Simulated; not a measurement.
# F6CuSn, PBE: a self-consistent calculation at fixed positions

Program: an electronic-structure code (development build), plane waves with its own PAW datasets. The cell is disordered. It was generated, and needn't be a real material.

## Input

Lengths are in Å, energies in eV and positions fractional. Keys for the starting density, mixing and convergence are left out.

```yaml
crystal:
  lattice:
    - [5.216134, 1.159468, -0.557789]
    - [0.18369, 4.349772, 0.170768]
    - [0.635429, -0.36772, 5.060641]
  atoms:
    - { symbol: F, position: [0.219182, 0.574781, 0.029645] }
    - { symbol: F, position: [0.233711, 0.982396, 0.206886] }
    - { symbol: F, position: [0.759528, 0.841812, 0.214217] }
    - { symbol: F, position: [0.873632, 0.832526, 0.587725] }
    - { symbol: F, position: [0.279805, 0.854665, 0.743099] }
    - { symbol: F, position: [0.97775, 0.384621, 0.435771] }
    - { symbol: Cu, position: [0.470435, 0.355068, 0.442631] }
    - { symbol: Sn, position: [0.84279, 0.308124, 0.931431] }
kpoints:
  mp_grid: { grid: [4, 4, 4], shift: [0.0, 0.0, 0.0] }
magnetization:
  spin_polarized: false
scf:
  occupations: { method: fermi_dirac }
  lower_state_search: "off"
hamiltonian:
  pseudopotentials: { kind: paw }
  xc: pbe
basis:
  ecutwfc: 420
```

## Result

- Free energy: -17487.1625 eV per cell, -2185.8953 eV per atom (its zero depends on the PAW datasets)
- Energy extrapolated to zero smearing: -17486.9635 eV per cell
- Valence electrons: 75
- k-points at the start of the run: 36
- Spin: not polarised

Electrons near each atom are the smooth valence density's integral over a sphere (radii in Å: F 0.96, Cu 1.40, Sn 1.40). The spheres may overlap, only waves up to 11 Å⁻¹ are summed, and the values aren't ionic charges.

| Atom | Electrons |
|---|---|
| F 1 | 6.49 |
| F 2 | 6.47 |
| F 3 | 6.54 |
| F 4 | 6.48 |
| F 5 | 6.48 |
| F 6 | 6.51 |
| Cu 7 | 17.60 |
| Sn 8 | 11.67 |

Long-wave Fourier components of the smooth valence density, as its integral over the cell times exp(-iG·r), in electrons:

| h k l | d, Å | Re | Im |
|---|---|---|---|
| 1 0 0 | 5.198 | 1.41 | -1.11 |
| 0 0 1 | 5.111 | -8.10 | -7.82 |
| 0 1 0 | 4.214 | -7.14 | -7.23 |
| 1 1 0 | 3.773 | 9.16 | 6.49 |
| 1 0 1 | 3.663 | 10.0 | 4.80 |
| 1 0 -1 | 3.627 | 12.5 | -5.41 |
| 0 1 -1 | 3.299 | 8.01 | 5.54 |
| 0 1 1 | 3.206 | 0.72 | 7.62 |
| 1 1 -1 | 3.064 | -2.97 | -20.9 |
| 1 1 1 | 3.008 | 9.07 | -7.22 |
| 1 -1 0 | 2.932 | 0.26 | -7.12 |
| 2 0 0 | 2.599 | -4.45 | 17.2 |
| 1 -1 1 | 2.572 | -19.2 | 1.09 |
| 0 0 2 | 2.556 | 11.2 | 6.38 |

This state isn't known to be the ground state.
